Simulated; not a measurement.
# Yb3Pd3Tl3, PBE: a self-consistent calculation at fixed positions

Program: an electronic-structure code (development build), plane waves with its own PAW datasets. The cell is strained, with displaced atoms. It was generated, and needn't be a real material.

## Input

Lengths are in Å, energies in eV and positions fractional. Keys for the starting density, mixing and convergence are left out.

```yaml
crystal:
  lattice:
    - [3.983628, 6.792476, -0.044823]
    - [-3.82712, 6.702116, 0.018772]
    - [-0.032123, -0.007597, 3.938363]
  atoms:
    - { symbol: Yb, position: [0.592494, 0.418779, 0.491395] }
    - { symbol: Yb, position: [0.405689, 0.009625, 0.503493] }
    - { symbol: Yb, position: [0.002276, 0.582577, 0.520286] }
    - { symbol: Pd, position: [0.014139, 0.990018, 0.498924] }
    - { symbol: Pd, position: [0.33822, 0.329168, 0.980472] }
    - { symbol: Pd, position: [0.677608, 0.658867, 0.010106] }
    - { symbol: Tl, position: [0.24711, 0.751362, 0.011539] }
    - { symbol: Tl, position: [0.75651, 0.001019, 0.001026] }
    - { symbol: Tl, position: [0.000347, 0.241459, 0.989002] }
kpoints:
  mp_grid: { grid: [3, 3, 5], shift: [0.0, 0.5, 0.5] }
magnetization:
  spin_polarized: false
scf:
  occupations: { method: fermi_dirac }
  lower_state_search: "off"
hamiltonian:
  pseudopotentials: { kind: paw }
  xc: pbe
basis:
  ecutwfc: 420
```

## Result

- Free energy: -96641.1206 eV per cell, -10737.9023 eV per atom (its zero depends on the PAW datasets)
- Energy extrapolated to zero smearing: -96640.9230 eV per cell
- Valence electrons: 165
- k-points at the start of the run: 23
- Spin: not polarised

Electrons near each atom are the smooth valence density's integral over a sphere (radii in Å: Yb 1.40, Pd 1.40, Tl 1.40). The spheres may overlap, only waves up to 11 Å⁻¹ are summed, and the values aren't ionic charges.

| Atom | Electrons |
|---|---|
| Yb 1 | 22.00 |
| Yb 2 | 21.99 |
| Yb 3 | 22.00 |
| Pd 4 | 17.44 |
| Pd 5 | 17.27 |
| Pd 6 | 17.26 |
| Tl 7 | 11.43 |
| Tl 8 | 11.39 |
| Tl 9 | 11.43 |

Long-wave Fourier components of the smooth valence density, as its integral over the cell times exp(-iG·r), in electrons:

| h k l | d, Å | Re | Im |
|---|---|---|---|
| 1 0 0 | 6.827 | -2.10 | -1.22 |
| 1 1 0 | 6.746 | -3.70 | -1.65 |
| 0 1 0 | 6.691 | -4.63 | -0.82 |
| 0 0 1 | 3.938 | -15.9 | 2.44 |
| 2 1 0 | 3.937 | 10.6 | 18.0 |
| 1 -1 0 | 3.904 | 10.7 | -24.3 |
| 1 2 0 | 3.859 | 8.86 | -14.9 |
| 1 0 -1 | 3.435 | -7.34 | -0.43 |
| 2 0 0 | 3.413 | 22.4 | -0.94 |
| 0 1 1 | 3.412 | -2.92 | -1.45 |
| 1 1 -1 | 3.406 | -2.01 | 6.03 |
| 1 1 1 | 3.396 | -6.96 | -2.38 |
| 1 0 1 | 3.388 | -2.66 | 4.92 |
| 0 1 -1 | 3.376 | -6.16 | 0.85 |

This state isn't known to be the ground state.
